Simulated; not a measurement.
# SbFe2Na3O6, a composed functional: a self-consistent calculation at fixed positions

Program: an electronic-structure code (development build), plane waves with its own PAW datasets. The cell is strained, with displaced atoms. It was generated, and needn't be a real material.

## Input

Lengths are in Å, energies in eV and positions fractional. Keys for the starting density, mixing and convergence are left out.

```yaml
crystal:
  lattice:
    - [2.685671, 4.723507, -0.059798]
    - [2.694281, -4.728482, 0.06479]
    - [1.793759, 0.070951, -5.434848]
  atoms:
    - { symbol: Sb, position: [0.996986, 0.960122, 0.985963] }
    - { symbol: Fe, position: [0.709927, 0.359414, 0.98483] }
    - { symbol: Fe, position: [0.328854, 0.686322, 0.032065] }
    - { symbol: Na, position: [0.482606, 0.499857, 0.54979] }
    - { symbol: Na, position: [0.801844, 0.118166, 0.483956] }
    - { symbol: Na, position: [0.204693, 0.834131, 0.481856] }
    - { symbol: O, position: [0.60147, 0.914242, 0.212922] }
    - { symbol: O, position: [0.093689, 0.427548, 0.829058] }
    - { symbol: O, position: [0.404639, 0.106496, 0.767571] }
    - { symbol: O, position: [0.919073, 0.650674, 0.22119] }
    - { symbol: O, position: [0.712899, 0.774365, 0.783084] }
    - { symbol: O, position: [0.275894, 0.260151, 0.193525] }
kpoints:
  mp_grid: { grid: [4, 4, 4], shift: [0.0, 0.5, 0.5] }
magnetization:
  spin_polarized: false
scf:
  occupations: { method: cold, width: 0.0175 }
  lower_state_search: "off"
hamiltonian:
  pseudopotentials: { kind: paw }
  xc: { exchange: { b88: 0.81, pbe: 0.19 }, correlation: pbe }
basis:
  ecutwfc: 420
```

## Result

- Free energy: -23345.6914 eV per cell, -1945.4743 eV per atom (its zero depends on the PAW datasets)
- Energy extrapolated to zero smearing: -23345.6914 eV per cell
- Valence electrons: 110
- k-points at the start of the run: 32
- Spin: not polarised

Electrons near each atom are the smooth valence density's integral over a sphere (radii in Å: Sb 1.40, Fe 1.40, Na 1.40, O 0.95). The spheres may overlap, only waves up to 11 Å⁻¹ are summed, and the values aren't ionic charges.

| Atom | Electrons |
|---|---|
| Sb 1 | 13.79 |
| Fe 2 | 15.60 |
| Fe 3 | 15.82 |
| Na 4 | 8.64 |
| Na 5 | 8.55 |
| Na 6 | 8.50 |
| O 7 | 5.67 |
| O 8 | 5.64 |
| O 9 | 5.66 |
| O 10 | 5.78 |
| O 11 | 5.66 |
| O 12 | 5.57 |

Long-wave Fourier components of the smooth valence density, as its integral over the cell times exp(-iG·r), in electrons:

| h k l | d, Å | Re | Im |
|---|---|---|---|
| 0 0 1 | 5.435 | 25.4 | 0.08 |
| 1 -1 0 | 4.725 | -2.78 | -0.07 |
| 0 1 0 | 4.514 | 0.25 | 7.51 |
| 1 0 0 | 4.476 | -3.30 | 0.15 |
| 1 0 1 | 4.075 | 2.66 | -0.97 |
| 0 1 1 | 4.034 | -0.88 | -0.34 |
| 1 -1 1 | 3.614 | -2.37 | 0.43 |
| 1 -1 -1 | 3.520 | -4.75 | -6.18 |
| 0 1 -1 | 3.095 | -11.0 | 4.08 |
| 1 0 -1 | 3.053 | 5.76 | 2.96 |
| 0 0 2 | 2.717 | 24.8 | -1.72 |
| 1 -2 0 | 2.693 | 11.3 | 2.67 |
| 1 0 2 | 2.690 | -4.28 | 9.80 |
| 2 -1 0 | 2.669 | 6.13 | -3.13 |

This state isn't known to be the ground state.
